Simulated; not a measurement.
# V2O6Mg, PBE: a self-consistent calculation at fixed positions

Program: an electronic-structure code (development build), plane waves with its own PAW datasets. The cell matches entry 1522587 of the Crystallography Open Database, at 1.046 times its volume per atom.

## Input

Lengths are in Å, energies in eV and positions fractional. Keys for the starting density, mixing and convergence are left out.

```yaml
crystal:
  lattice:
    - [0.0, 3.554314, 0.0]
    - [4.708807, -1.777157, 0.0]
    - [2.533692, 0.0, -6.34433]
  atoms:
    - { symbol: V, position: [0.80514, 0.61028, 0.6564] }
    - { symbol: V, position: [0.19486, 0.38972, 0.3436] }
    - { symbol: O, position: [0.9607, 0.9214, 0.7236] }
    - { symbol: O, position: [0.0393, 0.0786, 0.2764] }
    - { symbol: Mg, position: [0.0, 0.0, 0.0] }
    - { symbol: O, position: [0.693, 0.386, 0.4348] }
    - { symbol: O, position: [0.307, 0.614, 0.5652] }
    - { symbol: O, position: [0.6517, 0.3034, 0.8867] }
    - { symbol: O, position: [0.3483, 0.6966, 0.1133] }
kpoints:
  mp_grid: { grid: [6, 4, 3], shift: [0.0, 0.0, 0.5] }
magnetization:
  spin_polarized: false
scf:
  occupations: { method: fermi_dirac }
  lower_state_search: "off"
hamiltonian:
  pseudopotentials: { kind: paw }
  xc: pbe
basis:
  ecutwfc: 420
```

## Result

- Free energy: -11160.3755 eV per cell, -1240.0417 eV per atom (its zero depends on the PAW datasets)
- Energy extrapolated to zero smearing: -11160.3755 eV per cell
- Valence electrons: 72
- k-points at the start of the run: 38
- Spin: not polarised

Electrons near each atom are the smooth valence density's integral over a sphere (radii in Å: V 1.40, O 0.95, Mg 1.40). The spheres may overlap, only waves up to 11 Å⁻¹ are summed, and the values aren't ionic charges.

| Atom | Electrons |
|---|---|
| V 1 | 14.09 |
| V 2 | 14.09 |
| O 3 | 5.70 |
| O 4 | 5.70 |
| Mg 5 | 9.20 |
| O 6 | 5.73 |
| O 7 | 5.73 |
| O 8 | 5.70 |
| O 9 | 5.70 |

Long-wave Fourier components of the smooth valence density, as its integral over the cell times exp(-iG·r), in electrons:

| h k l | d, Å | Re | Im |
|---|---|---|---|
| 0 0 1 | 6.344 | -7.37 | 0.00 |
| 0 1 1 | 4.454 | 7.88 | 0.00 |
| 0 1 0 | 4.373 | -9.42 | 0.00 |
| 1 0 0 | 3.293 | 13.5 | 0.00 |
| 1 -1 0 | 3.293 | 13.5 | 0.00 |
| 0 1 2 | 3.191 | 23.8 | 0.00 |
| 0 0 2 | 3.172 | -0.49 | 0.00 |
| 1 0 1 | 3.105 | -15.2 | 0.00 |
| 1 -1 -1 | 3.105 | -15.2 | 0.00 |
| 0 1 -1 | 3.103 | 26.8 | 0.00 |
| 1 0 -1 | 2.769 | 17.1 | 0.00 |
| 1 -1 1 | 2.769 | 17.1 | 0.00 |
| 1 0 2 | 2.463 | -3.65 | 0.00 |
| 1 -1 -2 | 2.463 | -3.65 | 0.00 |

This state isn't known to be the ground state.
